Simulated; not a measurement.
# WPt2, a composed functional: a self-consistent calculation at fixed positions

Program: an electronic-structure code (development build), plane waves with its own PAW datasets. The cell is a known structure type with other elements put in, then strained and with its atoms displaced. It was generated, and needn't be a real material.

## Input

Lengths are in Å, energies in eV and positions fractional. Keys for the starting density, mixing and convergence are left out.

```yaml
crystal:
  lattice:
    - [0.049267, 0.003774, 3.806406]
    - [2.718576, 0.010244, 0.03612]
    - [1.350021, 4.146506, -1.880993]
  atoms:
    - { symbol: W, position: [0.98395, 0.924748, 0.985694] }
    - { symbol: Pt, position: [0.370208, 0.686284, 0.650444] }
    - { symbol: Pt, position: [0.683173, 0.284632, 0.326077] }
kpoints:
  mp_grid: { grid: [3, 4, 3], shift: [0, 0, 0] }
magnetization:
  spin_polarized: false
scf:
  occupations: { method: fermi_dirac }
hamiltonian:
  pseudopotentials: { kind: paw }
  xc:
    exchange: pbe
    correlation: pbe
    exx: { coeff: 0.178, omega: 0.251 }
basis:
  ecutwfc: 420
```

## Result

The hybrid ran on the mesh above. Its free energy and density were then corrected to a 5×7×4 mesh, by adding the change that a PBE run showed between the two meshes.

- Free energy: -35434.9447 eV per cell, -11811.6482 eV per atom (its zero depends on the PAW datasets)
- Valence electrons: 50
- k-points at the start of the run: 19
- Spin: not polarised

Electrons near each atom are the smooth valence density's integral over a sphere (radii in Å: W 1.40, Pt 1.40). The spheres may overlap, only waves up to 11 Å⁻¹ are summed, and the values aren't ionic charges.

| Atom | Electrons |
|---|---|
| W 1 | 12.71 |
| Pt 2 | 17.51 |
| Pt 3 | 17.48 |

Long-wave Fourier components of the smooth valence density, as its integral over the cell times exp(-iG·r), in electrons:

| h k l | d, Å | Re | Im |
|---|---|---|---|
| 0 0 1 | 4.143 | -4.52 | -0.18 |
| 1 0 0 | 3.461 | -4.92 | 3.15 |
| 1 0 -1 | 3.456 | -1.45 | 2.55 |
| 0 1 1 | 2.588 | -6.94 | 1.21 |
| 0 1 0 | 2.577 | -0.34 | 2.20 |
| 1 1 0 | 2.240 | 18.6 | 1.42 |
| 1 0 1 | 2.237 | 19.9 | -0.53 |
| 1 0 -2 | 2.233 | 19.1 | -5.06 |
| 1 -1 -1 | 2.185 | 17.8 | -6.76 |
| 0 0 2 | 2.072 | -1.98 | -0.15 |
| 1 1 1 | 1.976 | -0.44 | 2.31 |
| 1 1 -1 | 1.964 | -5.74 | 3.08 |
| 0 1 2 | 1.944 | 14.4 | 4.99 |
| 1 -1 -2 | 1.937 | -1.56 | 0.11 |

This state isn't known to be the ground state.
